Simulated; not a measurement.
# Pd5STe, r2SCAN with spin-orbit coupling: a self-consistent calculation at fixed positions

Program: an electronic-structure code (development build), plane waves with its own PAW datasets. The cell is a known structure type with other elements put in, then strained and with its atoms displaced. It was generated, and needn't be a real material.

## Input

Lengths are in Å, energies in eV and positions fractional. Keys for the starting density, mixing and convergence are left out.

```yaml
crystal:
  lattice:
    - [3.874944, -0.029856, -0.109031]
    - [-0.029856, 4.072224, 0.054541]
    - [-0.191496, 0.095794, 7.099207]
  atoms:
    - { symbol: Pd, position: [0.512543, 0.043842, 0.727819] }
    - { symbol: Pd, position: [0.981797, 0.546943, 0.71302] }
    - { symbol: Pd, position: [0.505151, 0.075538, 0.227153] }
    - { symbol: Pd, position: [0.970599, 0.447444, 0.284405] }
    - { symbol: Pd, position: [0.928204, 0.032764, 0.969859] }
    - { symbol: S, position: [0.48651, 0.548223, 0.971946] }
    - { symbol: Te, position: [0.984778, 0.981974, 0.542672] }
kpoints:
  mp_grid: { grid: [5, 5, 3], shift: [0.5, 0.5, 0.0] }
magnetization:
  noncollinear: true
  spin_orbit: true
scf:
  occupations: { method: cold, width: 0.1026 }
hamiltonian:
  pseudopotentials: { kind: paw_fr }
  xc: r2scan
basis:
  ecutwfc: 500
```

## Result

- Free energy: -42777.4531 eV per cell, -6111.0647 eV per atom (its zero depends on the PAW datasets)
- Energy extrapolated to zero smearing: -42777.4534 eV per cell
- Valence electrons: 112
- k-points at the start of the run: 38
- Spin: spinor wavefunctions, with every site's spin moment under 0.01 μB

Electrons near each atom are the smooth valence density's integral over a sphere (radii in Å: Pd 1.40, S 1.32, Te 1.40). The spheres may overlap, only waves up to 11 Å⁻¹ are summed, and the values aren't ionic charges.

| Atom | Electrons |
|---|---|
| Pd 1 | 17.99 |
| Pd 2 | 17.94 |
| Pd 3 | 17.45 |
| Pd 4 | 17.42 |
| Pd 5 | 17.60 |
| S 6 | 5.30 |
| Te 7 | 14.96 |

Long-wave Fourier components of the smooth valence density, as its integral over the cell times exp(-iG·r), in electrons:

| h k l | d, Å | Re | Im |
|---|---|---|---|
| 0 0 1 | 7.089 | 0.28 | 7.68 |
| 0 1 0 | 4.071 | 20.9 | -11.2 |
| 1 0 0 | 3.870 | 19.7 | 12.4 |
| 0 1 1 | 3.571 | -5.53 | 2.38 |
| 0 0 2 | 3.545 | -24.3 | -7.20 |
| 0 1 -1 | 3.491 | 15.1 | -8.59 |
| 1 0 -1 | 3.478 | -6.47 | -1.13 |
| 1 0 1 | 3.321 | -8.07 | 7.69 |
| 1 -1 0 | 2.825 | -22.3 | -2.21 |
| 1 1 0 | 2.786 | -18.8 | 9.77 |
| 0 1 2 | 2.709 | 16.2 | 0.90 |
| 1 0 -2 | 2.688 | 16.8 | -3.32 |
| 1 -1 -1 | 2.678 | 4.70 | 3.48 |
| 0 1 -2 | 2.639 | 12.3 | 13.2 |

This state isn't known to be the ground state.
